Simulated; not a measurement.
# O4Cu2Ag2, r2SCAN: a self-consistent calculation at fixed positions

Program: an electronic-structure code (development build), plane waves with its own PAW datasets. The cell matches entry 1509290 of the Crystallography Open Database, at 1.006 times its volume per atom.

## Input

Lengths are in Å, energies in eV and positions fractional. Keys for the starting density, mixing and convergence are left out.

```yaml
crystal:
  lattice:
    - [5.8783725, 0.0, 0.0]
    - [0.0, 2.81226263, 0.0]
    - [-1.89267019, 0.0, 5.7885689]
  atoms:
    - { symbol: O, position: [0.2969, 0.504, 0.3561] }
    - { symbol: O, position: [0.7031, 0.004, 0.1439] }
    - { symbol: O, position: [0.7031, 0.496, 0.6439] }
    - { symbol: O, position: [0.2969, 0.996, 0.8561] }
    - { symbol: Cu, position: [0.5, 0.0, 0.5] }
    - { symbol: Cu, position: [0.5, 0.5, 0.0] }
    - { symbol: Ag, position: [0.0, 0.0, 0.0] }
    - { symbol: Ag, position: [0.0, 0.5, 0.5] }
kpoints:
  mp_grid: { grid: [3, 6, 3], shift: [0.5, 0.5, 0.5] }
magnetization:
  spin_polarized: false
scf:
  occupations: { method: fermi_dirac }
  lower_state_search: "off"
hamiltonian:
  pseudopotentials: { kind: paw }
  xc: r2scan
basis:
  ecutwfc: 500
```

## Result

- Free energy: -30738.1371 eV per cell, -3842.2671 eV per atom (its zero depends on the PAW datasets)
- Energy extrapolated to zero smearing: -30738.1027 eV per cell
- Valence electrons: 100
- k-points at the start of the run: 15
- Spin: not polarised

Electrons near each atom are the smooth valence density's integral over a sphere (radii in Å: O 0.95, Cu 1.40, Ag 1.40). The spheres may overlap, only waves up to 11 Å⁻¹ are summed, and the values aren't ionic charges.

| Atom | Electrons |
|---|---|
| O 1 | 5.63 |
| O 2 | 5.63 |
| O 3 | 5.63 |
| O 4 | 5.63 |
| Cu 5 | 19.47 |
| Cu 6 | 19.47 |
| Ag 7 | 17.99 |
| Ag 8 | 17.99 |

Long-wave Fourier components of the smooth valence density, as its integral over the cell times exp(-iG·r), in electrons:

| h k l | d, Å | Re | Im |
|---|---|---|---|
| 1 0 0 | 5.587 | -7.71 | 0.00 |
| 1 0 -2 | 2.975 | -18.6 | 0.00 |
| 0 0 2 | 2.894 | 48.8 | 0.00 |
| 2 0 0 | 2.794 | 37.8 | 0.00 |
| 0 1 1 | 2.530 | 5.05 | 0.00 |
| 0 1 -1 | 2.530 | 5.05 | 0.00 |
| 1 1 0 | 2.512 | 0.37 | 0.00 |
| 1 -1 0 | 2.512 | -0.37 | 0.00 |
| 1 1 -1 | 2.432 | 33.1 | 0.00 |
| 1 -1 -1 | 2.432 | 33.1 | 0.00 |
| 2 0 -2 | 2.421 | 58.0 | 0.00 |
| 1 0 2 | 2.295 | 9.02 | 0.00 |
| 1 1 1 | 2.195 | 51.1 | 0.00 |
| 1 -1 1 | 2.195 | 51.1 | 0.00 |

This state isn't known to be the ground state.
